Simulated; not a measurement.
# SiCaO4Li2, a composed functional: a self-consistent calculation at fixed positions

Program: an electronic-structure code (development build), plane waves with its own PAW datasets. The cell is strained, with displaced atoms. It was generated, and needn't be a real material.

## Input

Lengths are in Å, energies in eV and positions fractional. Keys for the starting density, mixing and convergence are left out.

```yaml
crystal:
  lattice:
    - [-2.511147, 2.510586, 3.235927]
    - [2.518549, -2.500087, 3.233518]
    - [2.49286, 2.4818, -3.227758]
  atoms:
    - { symbol: Si, position: [0.982402, 0.987408, 0.989698] }
    - { symbol: Ca, position: [0.506301, 0.486958, 0.001226] }
    - { symbol: O, position: [0.346445, 0.344624, 0.385072] }
    - { symbol: O, position: [0.66194, 0.047098, 0.994413] }
    - { symbol: O, position: [0.947992, 0.948545, 0.617978] }
    - { symbol: O, position: [0.048602, 0.670003, 0.005061] }
    - { symbol: Li, position: [0.769978, 0.261388, 0.525174] }
    - { symbol: Li, position: [0.24423, 0.75529, 0.489621] }
kpoints:
  mp_grid: { grid: [3, 3, 3], shift: [0, 0, 0] }
magnetization:
  spin_polarized: false
scf:
  occupations: { method: fermi_dirac }
hamiltonian:
  pseudopotentials: { kind: paw }
  xc:
    exchange: pbe
    correlation: pbe
    exx: { coeff: 0.372, omega: 0.224 }
basis:
  ecutwfc: 420
```

## Result

The hybrid ran on the mesh above. Its free energy and density were then corrected to a 5×5×5 mesh, by adding the change that a PBE run showed between the two meshes.

- Free energy: -5144.6415 eV per cell, -643.0802 eV per atom (its zero depends on the PAW datasets)
- Valence electrons: 44
- k-points at the start of the run: 14
- Spin: not polarised

Electrons near each atom are the smooth valence density's integral over a sphere (radii in Å: Si 1.40, Ca 1.40, O 0.95, Li 1.40). The spheres may overlap, only waves up to 11 Å⁻¹ are summed, and the values aren't ionic charges.

| Atom | Electrons |
|---|---|
| Si 1 | 7.13 |
| Ca 2 | 8.49 |
| O 3 | 5.83 |
| O 4 | 5.93 |
| O 5 | 5.92 |
| O 6 | 5.93 |
| Li 7 | 3.88 |
| Li 8 | 3.96 |

Long-wave Fourier components of the smooth valence density, as the integral over the cell of the density times exp(-iG·r), in electrons:

| h k l | d, Å | Re | Im |
|---|---|---|---|
| 0 1 0 | 3.966 | -0.68 | -0.03 |
| 1 0 0 | 3.959 | -0.58 | 0.68 |
| 1 0 -1 | 3.957 | 0.04 | 0.09 |
| 0 1 -1 | 3.946 | -0.67 | -1.05 |
| 1 -1 0 | 3.550 | 6.27 | -0.96 |
| 0 0 1 | 3.524 | 6.21 | 0.31 |
| 1 1 -1 | 3.235 | -1.61 | 0.74 |
| 1 -1 -1 | 2.506 | -3.03 | -0.54 |
| 1 -1 1 | 2.496 | -3.52 | -0.74 |
| 2 0 -1 | 2.392 | 7.63 | -13.3 |
| 0 2 -1 | 2.390 | 7.39 | -12.4 |
| 1 1 0 | 2.388 | 8.21 | 13.4 |
| 1 1 -2 | 2.378 | 7.81 | 12.8 |
| 1 -2 0 | 2.122 | -6.41 | 7.14 |

This state isn't known to be the ground state.
